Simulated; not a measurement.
# Al2As2, r2SCAN: a self-consistent calculation at fixed positions

Program: an electronic-structure code (development build), plane waves with its own PAW datasets. The cell is a slab in vacuum. It was generated, and needn't be a real material.

## Input

Lengths are in Å, energies in eV and positions fractional. Keys for the starting density, mixing and convergence are left out.

```yaml
crystal:
  lattice:
    - [3.949792, 0.0, 0.0]
    - [1.996919, 3.248905, 0.0]
    - [0.0, 0.0, 14.828426]
  atoms:
    - { symbol: Al, position: [0.157079, 0.137461, 0.087441] }
    - { symbol: Al, position: [0.540612, 0.420871, 0.291399] }
    - { symbol: As, position: [0.493867, 0.437773, 0.132058] }
    - { symbol: As, position: [0.898962, 0.728088, 0.344243] }
kpoints:
  mp_grid: { grid: [5, 6, 1], shift: [0.0, 0.0, 0.0] }
magnetization:
  spin_polarized: false
scf:
  occupations: { method: gaussian, width: 0.2301 }
  lower_state_search: "off"
hamiltonian:
  pseudopotentials: { kind: paw }
  xc: r2scan
basis:
  ecutwfc: 500
```

## Result

- Free energy: -10809.9121 eV per cell, -2702.4780 eV per atom (its zero depends on the PAW datasets)
- Energy extrapolated to zero smearing: -10809.9023 eV per cell
- Valence electrons: 36
- k-points at the start of the run: 16
- Spin: not polarised

Electrons near each atom are the smooth valence density's integral over a sphere (radii in Å: Al 1.40, As 1.40). The spheres may overlap, only waves up to 11 Å⁻¹ are summed, and the values aren't ionic charges.

| Atom | Electrons |
|---|---|
| Al 1 | 2.28 |
| Al 2 | 2.44 |
| As 3 | 14.55 |
| As 4 | 14.31 |

Long-wave Fourier components of the smooth valence density, as its integral over the cell times exp(-iG·r), in electrons:

| h k l | d, Å | Re | Im |
|---|---|---|---|
| 0 0 1 | 14.828 | 3.28 | -27.2 |
| 0 0 2 | 7.414 | -7.45 | -1.80 |
| 0 0 3 | 4.943 | 3.35 | -10.8 |
| 0 0 4 | 3.707 | -19.5 | -7.69 |
| 1 1 0 | 3.385 | 2.86 | 11.9 |
| 1 0 0 | 3.365 | -2.45 | 5.69 |
| 1 1 1 | 3.300 | 20.1 | -3.32 |
| 1 1 -1 | 3.300 | 0.96 | -0.28 |
| 1 0 1 | 3.282 | -6.76 | -3.12 |
| 1 0 -1 | 3.282 | -16.5 | -5.44 |
| 0 1 0 | 3.249 | -11.5 | 5.75 |
| 0 1 1 | 3.174 | -0.15 | -0.11 |
| 0 1 -1 | 3.174 | -10.6 | -17.4 |
| 1 1 2 | 3.079 | -1.61 | -19.1 |

This state isn't known to be the ground state.
